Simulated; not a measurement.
# Rh2Lu4S8, r2SCAN: a self-consistent calculation at fixed positions

Program: an electronic-structure code (development build), plane waves with its own PAW datasets. The cell is a known structure type with other elements put in, at an estimated volume. It was generated, and needn't be a real material.

## Input

Lengths are in Å, energies in eV and positions fractional. Keys for the starting density, mixing and convergence are left out.

```yaml
crystal:
  lattice:
    - [0.0, 5.506617, 5.506617]
    - [5.506617, 0.0, 5.506617]
    - [5.506617, 5.506617, 0.0]
  atoms:
    - { symbol: Rh, position: [0.0, 0.0, 0.0] }
    - { symbol: Rh, position: [0.25, 0.25, 0.25] }
    - { symbol: Lu, position: [0.625, 0.625, 0.625] }
    - { symbol: Lu, position: [0.125, 0.625, 0.625] }
    - { symbol: Lu, position: [0.625, 0.625, 0.125] }
    - { symbol: Lu, position: [0.625, 0.125, 0.625] }
    - { symbol: S, position: [0.373, 0.373, 0.373] }
    - { symbol: S, position: [0.369, 0.877, 0.877] }
    - { symbol: S, position: [0.373, 0.373, 0.881] }
    - { symbol: S, position: [0.877, 0.369, 0.877] }
    - { symbol: S, position: [0.881, 0.373, 0.373] }
    - { symbol: S, position: [0.877, 0.877, 0.877] }
    - { symbol: S, position: [0.373, 0.881, 0.373] }
    - { symbol: S, position: [0.877, 0.877, 0.369] }
kpoints:
  mp_grid: { grid: [3, 3, 3], shift: [0.0, 0.0, 0.0] }
magnetization:
  spin_polarized: false
scf:
  occupations: { method: gaussian, width: 0.1445 }
  lower_state_search: "off"
hamiltonian:
  pseudopotentials: { kind: paw }
  xc: r2scan
basis:
  ecutwfc: 500
```

## Result

- Free energy: -79071.9479 eV per cell, -5647.9963 eV per atom (its zero depends on the PAW datasets)
- Energy extrapolated to zero smearing: -79071.8709 eV per cell
- Valence electrons: 182
- k-points at the start of the run: 4
- Spin: not polarised

Electrons near each atom are the smooth valence density's integral over a sphere (radii in Å: Rh 1.40, Lu 1.40, S 1.32). The spheres may overlap, only waves up to 11 Å⁻¹ are summed, and the values aren't ionic charges.

| Atom | Electrons |
|---|---|
| Rh 1 | 16.20 |
| Rh 2 | 16.20 |
| Lu 3 | 22.74 |
| Lu 4 | 22.74 |
| Lu 5 | 22.74 |
| Lu 6 | 22.74 |
| S 7 | 5.41 |
| S 8 | 5.41 |
| S 9 | 5.41 |
| S 10 | 5.41 |
| S 11 | 5.41 |
| S 12 | 5.41 |
| S 13 | 5.41 |
| S 14 | 5.41 |

Long-wave Fourier components of the smooth valence density, as its integral over the cell times exp(-iG·r), in electrons:

| h k l | d, Å | Re | Im |
|---|---|---|---|
| 1 1 1 | 6.359 | -16.0 | -16.0 |
| 0 0 1 | 6.359 | -16.0 | 16.0 |
| 0 1 0 | 6.359 | -16.0 | 16.0 |
| 1 0 0 | 6.359 | -16.0 | 16.0 |
| 1 1 2 | 3.894 | 25.2 | 0.00 |
| 1 2 1 | 3.894 | 25.2 | 0.00 |
| 1 -1 0 | 3.894 | 25.2 | 0.00 |
| 2 1 1 | 3.894 | 25.2 | 0.00 |
| 0 1 -1 | 3.894 | 25.2 | 0.00 |
| 1 0 -1 | 3.894 | 25.2 | 0.00 |
| 0 1 2 | 3.321 | 37.1 | 37.1 |
| 0 2 1 | 3.321 | 37.1 | 37.1 |
| 1 0 2 | 3.321 | 37.1 | 37.1 |
| 1 2 0 | 3.321 | 37.1 | 37.1 |

This state isn't known to be the ground state.
